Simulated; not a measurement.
# Sr6Si4N4, PBE: a self-consistent calculation at fixed positions

Program: an electronic-structure code (development build), plane waves with its own PAW datasets. The cell is a known structure type with other elements put in, at an estimated volume. It was generated, and needn't be a real material.

## Input

Lengths are in Å, energies in eV and positions fractional. Keys for the starting density, mixing and convergence are left out.

```yaml
crystal:
  lattice:
    - [8.99509, 0.0, 0.0]
    - [0.0, 3.867132, 0.0]
    - [-3.664643, 0.0, 8.882293]
  atoms:
    - { symbol: Sr, position: [0.3165, 0.25, 0.9442] }
    - { symbol: Sr, position: [0.6835, 0.75, 0.0558] }
    - { symbol: Sr, position: [0.5202, 0.25, 0.6701] }
    - { symbol: Sr, position: [0.4798, 0.75, 0.3299] }
    - { symbol: Sr, position: [0.1175, 0.25, 0.3522] }
    - { symbol: Sr, position: [0.8825, 0.75, 0.6478] }
    - { symbol: Si, position: [0.758, 0.25, 0.3485] }
    - { symbol: Si, position: [0.242, 0.75, 0.6515] }
    - { symbol: Si, position: [0.9155, 0.25, 0.9441] }
    - { symbol: Si, position: [0.0845, 0.75, 0.0559] }
    - { symbol: "N", position: [0.6804, 0.25, 0.5108] }
    - { symbol: "N", position: [0.3196, 0.75, 0.4892] }
    - { symbol: "N", position: [0.5733, 0.25, 0.1784] }
    - { symbol: "N", position: [0.4267, 0.75, 0.8216] }
kpoints:
  mp_grid: { grid: [2, 5, 2], shift: [0.5, 0.5, 0.5] }
magnetization:
  spin_polarized: false
scf:
  occupations: { method: fermi_dirac }
  lower_state_search: "off"
hamiltonian:
  pseudopotentials: { kind: paw }
  xc: pbe
basis:
  ecutwfc: 420
```

## Result

- Free energy: -25354.3010 eV per cell, -1811.0215 eV per atom (its zero depends on the PAW datasets)
- Energy extrapolated to zero smearing: -25354.2511 eV per cell
- Valence electrons: 96
- k-points at the start of the run: 6
- Spin: not polarised

Electrons near each atom are the smooth valence density's integral over a sphere (radii in Å: Sr 1.40, Si 1.40, N 1.02). The spheres may overlap, only waves up to 11 Å⁻¹ are summed, and the values aren't ionic charges.

| Atom | Electrons |
|---|---|
| Sr 1 | 8.12 |
| Sr 2 | 8.12 |
| Sr 3 | 8.14 |
| Sr 4 | 8.14 |
| Sr 5 | 8.07 |
| Sr 6 | 8.07 |
| Si 7 | 3.79 |
| Si 8 | 3.79 |
| Si 9 | 3.24 |
| Si 10 | 3.24 |
| N 11 | 4.77 |
| N 12 | 4.77 |
| N 13 | 4.83 |
| N 14 | 4.83 |

Long-wave Fourier components of the smooth valence density, as its integral over the cell times exp(-iG·r), in electrons:

| h k l | d, Å | Re | Im |
|---|---|---|---|
| 0 0 1 | 8.882 | -5.45 | 0.00 |
| 1 0 0 | 8.315 | -18.1 | 0.00 |
| 1 0 -1 | 7.713 | -2.15 | 0.00 |
| 1 0 1 | 5.166 | 0.95 | 0.00 |
| 1 0 -2 | 4.740 | -12.2 | 0.00 |
| 2 0 -1 | 4.478 | 15.1 | 0.00 |
| 0 0 2 | 4.441 | 4.71 | 0.00 |
| 2 0 0 | 4.158 | 2.83 | 0.00 |
| 2 0 -2 | 3.856 | -12.9 | 0.00 |
| 0 1 1 | 3.546 | -3.10 | 0.00 |
| 0 1 -1 | 3.546 | 3.10 | 0.00 |
| 1 1 0 | 3.506 | -0.58 | 0.00 |
| 1 -1 0 | 3.506 | 0.58 | 0.00 |
| 1 1 -1 | 3.457 | -0.78 | 0.00 |

This state isn't known to be the ground state.
